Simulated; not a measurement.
# LiGaHSi, r2SCAN: a self-consistent calculation at fixed positions

Program: an electronic-structure code (development build), plane waves with its own PAW datasets. The cell is a known structure type with other elements put in, then strained and with its atoms displaced. It was generated, and needn't be a real material.

## Input

Lengths are in Å, energies in eV and positions fractional. Keys for the starting density, mixing and convergence are left out.

```yaml
crystal:
  lattice:
    - [1.919755, 3.293345, 0.066974]
    - [-1.799998, 3.224203, 0.113765]
    - [-0.055889, 0.124641, 4.383072]
  atoms:
    - { symbol: Li, position: [0.00964, 0.992629, 0.008788] }
    - { symbol: Ga, position: [0.649844, 0.691026, 0.559341] }
    - { symbol: H, position: [0.676294, 0.643055, 0.892749] }
    - { symbol: Si, position: [0.296648, 0.35781, 0.451987] }
kpoints:
  mp_grid: { grid: [6, 6, 4], shift: [0.5, 0.0, 0.5] }
magnetization:
  spin_polarized: false
scf:
  occupations: { method: gaussian, width: 0.2211 }
  lower_state_search: "off"
hamiltonian:
  pseudopotentials: { kind: paw }
  xc: r2scan
basis:
  ecutwfc: 500
```

## Result

- Free energy: -4649.1054 eV per cell, -1162.2764 eV per atom (its zero depends on the PAW datasets)
- Energy extrapolated to zero smearing: -4649.0832 eV per cell
- Valence electrons: 21
- k-points at the start of the run: 72
- Spin: not polarised

Electrons near each atom are the smooth valence density's integral over a sphere (radii in Å: Li 1.40, Ga 1.40, H 0.66, Si 1.40). The spheres may overlap, only waves up to 11 Å⁻¹ are summed, and the values aren't ionic charges.

| Atom | Electrons |
|---|---|
| Li 1 | 2.55 |
| Ga 2 | 13.02 |
| H 3 | 0.73 |
| Si 4 | 3.74 |

Long-wave Fourier components of the smooth valence density, as its integral over the cell times exp(-iG·r), in electrons:

| h k l | d, Å | Re | Im |
|---|---|---|---|
| 0 0 1 | 4.377 | -9.34 | 3.64 |
| 1 0 0 | 3.282 | -4.49 | 6.94 |
| 1 1 0 | 3.253 | -4.37 | -7.60 |
| 0 1 0 | 3.176 | -2.82 | 8.44 |
| 1 1 1 | 2.685 | 9.39 | 3.79 |
| 0 1 1 | 2.635 | 1.31 | -7.68 |
| 1 0 1 | 2.632 | 3.24 | -7.43 |
| 1 0 -1 | 2.619 | 9.26 | -3.35 |
| 1 1 -1 | 2.543 | 2.93 | 7.33 |
| 0 1 -1 | 2.511 | 7.57 | -4.94 |
| 0 0 2 | 2.188 | 7.42 | -4.53 |
| 2 1 0 | 1.905 | 8.34 | 0.25 |
| 1 1 2 | 1.865 | -4.53 | -2.05 |
| 1 -1 0 | 1.858 | 7.87 | 1.34 |

This state isn't known to be the ground state.
